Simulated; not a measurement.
# Au2Se4Cs2, BLYP: a self-consistent calculation at fixed positions

Program: an electronic-structure code (development build), plane waves with its own PAW datasets. The cell is a known structure type with other elements put in, at an estimated volume, with no exact symmetry. It was generated, and needn't be a real material.

## Input

Lengths are in Å, energies in eV and positions fractional. Keys for the starting density, mixing and convergence are left out.

```yaml
crystal:
  lattice:
    - [8.17487546, -0.00532831, -0.00686861]
    - [-0.00532831, 8.17357096, 0.00506114]
    - [-0.00326985, 0.00240963, 3.89100574]
  atoms:
    - { symbol: Au, position: [0.510241, 0.99945, 0.001563] }
    - { symbol: Au, position: [0.965474, 0.484624, 0.026152] }
    - { symbol: Se, position: [0.351427, 0.214759, 0.503108] }
    - { symbol: Se, position: [0.857971, 0.375943, 0.533263] }
    - { symbol: Se, position: [0.679642, 0.850545, 0.446847] }
    - { symbol: Se, position: [0.230906, 0.657114, 0.433336] }
    - { symbol: Cs, position: [0.040226, 0.029027, 0.063527] }
    - { symbol: Cs, position: [0.494132, 0.529605, 0.921414] }
kpoints:
  mp_grid: { grid: [3, 3, 5], shift: [0.0, 0.0, 0.0] }
magnetization:
  spin_polarized: false
scf:
  occupations: { method: fermi_dirac, width: 0.0208 }
  lower_state_search: "off"
hamiltonian:
  pseudopotentials: { kind: paw }
  xc: blyp
basis:
  ecutwfc: 420
```

## Result

- Free energy: -59652.9601 eV per cell, -7456.6200 eV per atom (its zero depends on the PAW datasets)
- Energy extrapolated to zero smearing: -59652.9543 eV per cell
- Valence electrons: 120
- k-points at the start of the run: 23
- Spin: not polarised

Electrons near each atom are the smooth valence density's integral over a sphere (radii in Å: Au 1.40, Se 1.40, Cs 1.40). The spheres may overlap, only waves up to 11 Å⁻¹ are summed, and the values aren't ionic charges.

| Atom | Electrons |
|---|---|
| Au 1 | 17.63 |
| Au 2 | 17.94 |
| Se 3 | 14.79 |
| Se 4 | 15.27 |
| Se 5 | 14.85 |
| Se 6 | 14.79 |
| Cs 7 | 6.71 |
| Cs 8 | 6.77 |

Long-wave Fourier components of the smooth valence density, as its integral over the cell times exp(-iG·r), in electrons:

| h k l | d, Å | Re | Im |
|---|---|---|---|
| 1 0 0 | 8.175 | -4.87 | 0.97 |
| 0 1 0 | 8.174 | -6.75 | -2.16 |
| 1 -1 0 | 5.784 | -30.8 | 6.60 |
| 1 1 0 | 5.776 | -34.5 | -4.20 |
| 2 0 0 | 4.087 | 9.28 | 13.9 |
| 0 2 0 | 4.087 | 17.2 | 7.05 |
| 0 0 1 | 3.891 | -12.2 | -8.44 |
| 2 -1 0 | 3.658 | -26.2 | -7.60 |
| 1 -2 0 | 3.657 | 43.1 | 6.10 |
| 2 1 0 | 3.654 | 33.5 | -31.4 |
| 1 2 0 | 3.654 | -29.3 | 20.0 |
| 1 0 -1 | 3.516 | 5.76 | 6.56 |
| 0 1 1 | 3.515 | 13.8 | -2.20 |
| 0 1 -1 | 3.511 | -2.94 | 3.17 |

This state isn't known to be the ground state.
